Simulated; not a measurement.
# SeO2Yb2, PBE: a self-consistent calculation at fixed positions

Program: an electronic-structure code (development build), plane waves with its own PAW datasets. The cell is strained, with displaced atoms. It was generated, and needn't be a real material.

## Input

Lengths are in Å, energies in eV and positions fractional. Keys for the starting density, mixing and convergence are left out.

```yaml
crystal:
  lattice:
    - [1.86834, 3.264139, 0.002826]
    - [-1.887228, 3.275045, -0.002847]
    - [0.010102, -2.2e-05, 6.690398]
  atoms:
    - { symbol: Se, position: [0.032995, 0.942826, 0.01107] }
    - { symbol: O, position: [0.325782, 0.359042, 0.627744] }
    - { symbol: O, position: [0.644749, 0.69164, 0.374936] }
    - { symbol: Yb, position: [0.313157, 0.323085, 0.308482] }
    - { symbol: Yb, position: [0.655047, 0.666381, 0.703785] }
kpoints:
  mp_grid: { grid: [6, 6, 3], shift: [0.0, 0.0, 0.0] }
magnetization:
  spin_polarized: false
scf:
  occupations: { method: fermi_dirac }
  lower_state_search: "off"
hamiltonian:
  pseudopotentials: { kind: paw }
  xc: pbe
basis:
  ecutwfc: 420
```

## Result

- Free energy: -34201.5438 eV per cell, -6840.3088 eV per atom (its zero depends on the PAW datasets)
- Energy extrapolated to zero smearing: -34201.3356 eV per cell
- Valence electrons: 76
- k-points at the start of the run: 56
- Spin: not polarised

Electrons near each atom are the smooth valence density's integral over a sphere (radii in Å: Se 1.40, O 0.95, Yb 1.40). The spheres may overlap, only waves up to 11 Å⁻¹ are summed, and the values aren't ionic charges.

| Atom | Electrons |
|---|---|
| Se 1 | 15.09 |
| O 2 | 5.76 |
| O 3 | 5.75 |
| Yb 4 | 22.29 |
| Yb 5 | 22.21 |

Long-wave Fourier components of the smooth valence density, as its integral over the cell times exp(-iG·r), in electrons:

| h k l | d, Å | Re | Im |
|---|---|---|---|
| 0 0 1 | 6.690 | -7.39 | -0.42 |
| 0 0 2 | 3.345 | -16.1 | 0.51 |
| 1 1 0 | 3.270 | -11.8 | -0.45 |
| 0 1 0 | 3.265 | -10.3 | 4.31 |
| 1 0 0 | 3.248 | -10.2 | -4.49 |
| 1 1 1 | 2.938 | 39.2 | 4.04 |
| 1 1 -1 | 2.938 | -0.43 | -1.53 |
| 0 1 -1 | 2.937 | 39.3 | 7.10 |
| 0 1 1 | 2.931 | -3.10 | 1.73 |
| 1 0 1 | 2.925 | -2.73 | -3.56 |
| 1 0 -1 | 2.919 | 40.2 | 2.72 |
| 0 1 -2 | 2.340 | 9.77 | 2.84 |
| 1 1 2 | 2.338 | 13.5 | -0.56 |
| 1 1 -2 | 2.338 | 27.5 | 8.32 |

This state isn't known to be the ground state.
